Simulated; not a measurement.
# Pd2Te4, HSE06: a self-consistent calculation at fixed positions

Program: an electronic-structure code (development build), plane waves with its own PAW datasets. The cell is a known structure type with other elements put in, at an estimated volume. It was generated, and needn't be a real material.

## Input

Lengths are in Å, energies in eV and positions fractional. Keys for the starting density, mixing and convergence are left out.

```yaml
crystal:
  lattice:
    - [6.418217, 0.0, 0.0]
    - [0.0, 6.418217, 0.0]
    - [0.0, 0.0, 4.38889]
  atoms:
    - { symbol: Pd, position: [0.0, 0.0, 0.0] }
    - { symbol: Pd, position: [0.5, 0.5, 0.5] }
    - { symbol: Te, position: [0.31, 0.31, 0.0] }
    - { symbol: Te, position: [0.19, 0.81, 0.5] }
    - { symbol: Te, position: [0.69, 0.69, 0.0] }
    - { symbol: Te, position: [0.81, 0.19, 0.5] }
kpoints:
  mp_grid: { grid: [2, 2, 3], shift: [0, 0, 0] }
magnetization:
  spin_polarized: false
scf:
  occupations: { method: fermi_dirac, width: 0.0247 }
hamiltonian:
  pseudopotentials: { kind: paw }
  xc: hse06
basis:
  ecutwfc: 420
```

## Result

The hybrid ran on the mesh above. Its free energy and density were then corrected to a 3×3×4 mesh, by adding the change that a PBE run showed between the two meshes.

- Free energy: -41887.9173 eV per cell, -6981.3196 eV per atom (its zero depends on the PAW datasets)
- Valence electrons: 100
- k-points at the start of the run: 6
- Spin: not polarised

Electrons near each atom are the smooth valence density's integral over a sphere (radii in Å: Pd 1.40, Te 1.40). The spheres may overlap, only waves up to 11 Å⁻¹ are summed, and the values aren't ionic charges.

| Atom | Electrons |
|---|---|
| Pd 1 | 17.25 |
| Pd 2 | 17.25 |
| Te 3 | 13.92 |
| Te 4 | 13.92 |
| Te 5 | 13.92 |
| Te 6 | 13.92 |

Long-wave Fourier components of the smooth valence density, as the integral over the cell of the density times exp(-iG·r), in electrons:

| h k l | d, Å | Re | Im |
|---|---|---|---|
| 1 1 0 | 4.538 | 35.8 | 0.00 |
| 1 -1 0 | 4.538 | 35.8 | 0.00 |
| 0 1 1 | 3.623 | 10.6 | 0.00 |
| 0 1 -1 | 3.623 | 10.6 | 0.00 |
| 1 0 1 | 3.623 | 10.6 | 0.00 |
| 1 0 -1 | 3.623 | 10.6 | 0.00 |
| 0 2 0 | 3.209 | -4.12 | 0.00 |
| 2 0 0 | 3.209 | -4.12 | 0.00 |
| 1 1 1 | 3.155 | -33.6 | 0.00 |
| 1 1 -1 | 3.155 | -33.6 | 0.00 |
| 1 -1 1 | 3.155 | 33.6 | 0.00 |
| 1 -1 -1 | 3.155 | 33.6 | 0.00 |
| 1 2 0 | 2.870 | 22.9 | 0.00 |
| 1 -2 0 | 2.870 | -22.9 | 0.00 |

This state isn't known to be the ground state.
